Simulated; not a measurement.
# CdCoLi2S4, r2SCAN: a self-consistent calculation at fixed positions

Program: an electronic-structure code (development build), plane waves with its own PAW datasets. The cell is a known structure type with other elements put in, at an estimated volume. It was generated, and needn't be a real material.

## Input

Lengths are in Å, energies in eV and positions fractional. Keys for the starting density, mixing and convergence are left out.

```yaml
crystal:
  lattice:
    - [4.30659039, 4.37108237, 0.0]
    - [4.30659039, -4.37108237, 0.0]
    - [4.313179, 0.0, -4.33885484]
  atoms:
    - { symbol: Cd, position: [0.0054, 0.9946, 0.5] }
    - { symbol: Co, position: [0.25505, 0.74495, 0.0] }
    - { symbol: Li, position: [0.7966, 0.2034, 0.0] }
    - { symbol: Li, position: [0.5373, 0.4627, 0.5] }
    - { symbol: S, position: [0.6156, 0.8502, 0.9741] }
    - { symbol: S, position: [0.1498, 0.3844, 0.0259] }
    - { symbol: S, position: [0.3335, 0.0803, 0.5618] }
    - { symbol: S, position: [0.9197, 0.6665, 0.4382] }
kpoints:
  mp_grid: { grid: [4, 4, 4], shift: [0.0, 0.0, 0.5] }
magnetization:
  spin_polarized: true
scf:
  occupations: { method: fermi_dirac }
hamiltonian:
  pseudopotentials: { kind: paw }
  xc: r2scan
basis:
  ecutwfc: 500
```

## Result

- Free energy: -17438.0512 eV per cell, -2179.7564 eV per atom (its zero depends on the PAW datasets)
- Energy extrapolated to zero smearing: -17437.9789 eV per cell
- Valence electrons: 67
- k-points at the start of the run: 20
- Spin: collinear
- Total spin moment of the cell: about 3.2 μB

Electrons near each atom are the smooth valence density's integral over a sphere (radii in Å: Cd 1.40, Co 1.39, Li 1.40, S 1.32). The spheres may overlap, only waves up to 11 Å⁻¹ are summed, and the values aren't ionic charges. The spin moments are the program's own, from other spheres that don't overlap.

| Atom | Electrons | Spin moment, μB |
|---|---|---|
| Cd 1 | 19.20 | 0.02 |
| Co 2 | 16.80 | 2.23 |
| Li 3 | 2.47 | 0.02 |
| Li 4 | 2.68 | 0.01 |
| S 5 | 5.42 | 0.10 |
| S 6 | 5.42 | 0.10 |
| S 7 | 5.42 | 0.11 |
| S 8 | 5.42 | 0.11 |

Long-wave Fourier components of the smooth valence density, as its integral over the cell times exp(-iG·r), in electrons:

| h k l | d, Å | Re | Im |
|---|---|---|---|
| 0 1 1 | 5.012 | -15.5 | 15.0 |
| 1 0 1 | 5.012 | -15.5 | -15.0 |
| 0 1 0 | 5.007 | 15.8 | 15.1 |
| 1 0 0 | 5.007 | 15.8 | -15.1 |
| 1 -1 0 | 4.371 | 2.60 | -0.02 |
| 0 0 1 | 4.339 | -1.37 | 0.00 |
| 1 1 1 | 4.307 | -1.39 | 0.00 |
| 1 -1 1 | 3.079 | -28.7 | 14.1 |
| 1 -1 -1 | 3.079 | -28.7 | 14.1 |
| 0 2 1 | 3.068 | -29.9 | 6.96 |
| 2 0 1 | 3.068 | -29.9 | -6.96 |
| 1 1 2 | 3.059 | 19.8 | 0.00 |
| 1 1 0 | 3.054 | 19.8 | 0.00 |
| 1 -2 -1 | 2.631 | -10.7 | 9.31 |

This state isn't known to be the ground state.
